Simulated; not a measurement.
# Cu4Sc4O8, PBE +U: a self-consistent calculation at fixed positions

Program: an electronic-structure code (development build), plane waves with its own PAW datasets. The cell matches entry 4000163 of the Crystallography Open Database, at 1.028 times its volume per atom.

## Input

Lengths are in Å, energies in eV and positions fractional. Keys for the starting density, mixing and convergence are left out.

```yaml
crystal:
  lattice:
    - [3.24824688, 0.0, 0.0]
    - [-3.24824688, 5.62613031, 0.0]
    - [0.0, 0.0, 11.50797088]
  atoms:
    - { symbol: Cu, position: [0.3333, 0.33335, 0.25] }
    - { symbol: Cu, position: [0.3333, 0.83335, 0.25] }
    - { symbol: Cu, position: [0.6666, 0.16665, 0.75] }
    - { symbol: Cu, position: [0.6666, 0.66665, 0.75] }
    - { symbol: Sc, position: [0.0, 0.0, 0.0] }
    - { symbol: Sc, position: [0.0, 0.5, 0.0] }
    - { symbol: Sc, position: [0.0, 0.0, 0.5] }
    - { symbol: Sc, position: [0.0, 0.5, 0.5] }
    - { symbol: O, position: [0.3333, 0.33335, 0.08955] }
    - { symbol: O, position: [0.3333, 0.83335, 0.08955] }
    - { symbol: O, position: [0.6666, 0.16665, 0.58955] }
    - { symbol: O, position: [0.6666, 0.66665, 0.58955] }
    - { symbol: O, position: [0.3333, 0.33335, 0.41045] }
    - { symbol: O, position: [0.3333, 0.83335, 0.41045] }
    - { symbol: O, position: [0.6667, 0.1667, 0.91045] }
    - { symbol: O, position: [0.6667, 0.6667, 0.91045] }
kpoints:
  mp_grid: { grid: [6, 3, 2], shift: [0.0, 0.0, 0.0] }
magnetization:
  spin_polarized: true
scf:
  occupations: { method: cold, width: 0.1848 }
hamiltonian:
  pseudopotentials: { kind: paw }
  xc: pbe
  hubbard:
    projectors: all-electron-ortho-atomic
    sites: [{ species: Cu, l: d, u_eff: 5.52 }]
basis:
  ecutwfc: 420
```

## Result

- Free energy: -39598.6858 eV per cell, -2474.9179 eV per atom (its zero depends on the PAW datasets)
- Energy extrapolated to zero smearing: -39598.6858 eV per cell
- Valence electrons: 168
- k-points at the start of the run: 20
- Spin: collinear, with every site's spin moment under 0.01 μB

Electrons near each atom are the smooth valence density's integral over a sphere (radii in Å: Cu 1.40, Sc 1.40, O 0.95). The spheres may overlap, only waves up to 11 Å⁻¹ are summed, and the values aren't ionic charges.

| Atom | Electrons |
|---|---|
| Cu 1 | 18.94 |
| Cu 2 | 18.94 |
| Cu 3 | 18.94 |
| Cu 4 | 18.94 |
| Sc 5 | 9.87 |
| Sc 6 | 9.87 |
| Sc 7 | 9.87 |
| Sc 8 | 9.87 |
| O 9 | 5.75 |
| O 10 | 5.75 |
| O 11 | 5.75 |
| O 12 | 5.75 |
| O 13 | 5.75 |
| O 14 | 5.75 |
| O 15 | 5.75 |
| O 16 | 5.75 |

Long-wave Fourier components of the smooth valence density, as its integral over the cell times exp(-iG·r), in electrons:

| h k l | d, Å | Re | Im |
|---|---|---|---|
| 0 0 2 | 5.754 | -14.3 | 0.00 |
| 0 0 4 | 2.877 | 59.8 | 0.00 |
| 0 2 0 | 2.813 | -21.9 | 0.00 |
| 1 0 0 | 2.813 | -21.9 | -0.01 |
| 1 -2 0 | 2.813 | -21.9 | -0.01 |
| 0 2 1 | 2.733 | 63.8 | 0.00 |
| 0 2 -1 | 2.733 | -63.8 | 0.00 |
| 1 0 1 | 2.733 | -63.8 | -0.02 |
| 1 0 -1 | 2.733 | 63.8 | 0.02 |
| 1 -2 1 | 2.733 | 63.8 | 0.02 |
| 1 -2 -1 | 2.733 | -63.8 | -0.02 |
| 0 2 2 | 2.527 | 41.4 | 0.00 |
| 0 2 -2 | 2.527 | 41.4 | 0.01 |
| 1 0 2 | 2.527 | 41.4 | 0.01 |

This state isn't known to be the ground state.
